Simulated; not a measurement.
# PtRe3, PBEsol: a self-consistent calculation at fixed positions

Program: an electronic-structure code (development build), plane waves with its own PAW datasets. The cell is a known structure type with other elements put in, at an estimated volume. It was generated, and needn't be a real material.

## Input

Lengths are in Å, energies in eV and positions fractional. Keys for the starting density, mixing and convergence are left out.

```yaml
crystal:
  lattice:
    - [3.77302052, 0.0, 0.0]
    - [0.0, 3.77302052, 0.0]
    - [0.0, 0.0, 3.77302052]
  atoms:
    - { symbol: Pt, position: [0.0, 0.0, 0.0] }
    - { symbol: Re, position: [0.0, 0.5, 0.5] }
    - { symbol: Re, position: [0.5, 0.0, 0.5] }
    - { symbol: Re, position: [0.5, 0.5, 0.0] }
kpoints:
  mp_grid: { grid: [5, 5, 5], shift: [0.0, 0.0, 0.0] }
magnetization:
  spin_polarized: false
scf:
  occupations: { method: fermi_dirac, width: 0.0154 }
  lower_state_search: "off"
hamiltonian:
  pseudopotentials: { kind: paw }
  xc: pbesol
basis:
  ecutwfc: 420
```

## Result

- Free energy: -44595.3539 eV per cell, -11148.8385 eV per atom (its zero depends on the PAW datasets)
- Energy extrapolated to zero smearing: -44595.3502 eV per cell
- Valence electrons: 63
- k-points at the start of the run: 10
- Spin: not polarised

Electrons near each atom are the smooth valence density's integral over a sphere (radii in Å: Pt 1.40, Re 1.40). The spheres may overlap, only waves up to 11 Å⁻¹ are summed, and the values aren't ionic charges.

| Atom | Electrons |
|---|---|
| Pt 1 | 17.71 |
| Re 2 | 14.24 |
| Re 3 | 14.24 |
| Re 4 | 14.24 |

Long-wave Fourier components of the smooth valence density, as its integral over the cell times exp(-iG·r), in electrons:

| h k l | d, Å | Re | Im |
|---|---|---|---|
| 0 0 1 | 3.773 | 2.74 | 0.00 |
| 0 1 0 | 3.773 | 2.74 | 0.00 |
| 1 0 0 | 3.773 | 2.74 | 0.00 |
| 0 1 1 | 2.668 | 2.43 | 0.00 |
| 0 1 -1 | 2.668 | 2.43 | 0.00 |
| 1 0 1 | 2.668 | 2.43 | 0.00 |
| 1 0 -1 | 2.668 | 2.43 | 0.00 |
| 1 1 0 | 2.668 | 2.43 | 0.00 |
| 1 -1 0 | 2.668 | 2.43 | 0.00 |
| 1 1 1 | 2.178 | 23.1 | 0.00 |
| 1 1 -1 | 2.178 | 23.1 | 0.00 |
| 1 -1 1 | 2.178 | 23.1 | 0.00 |
| 1 -1 -1 | 2.178 | 23.1 | 0.00 |
| 0 0 2 | 1.887 | 17.7 | 0.00 |

This state isn't known to be the ground state.
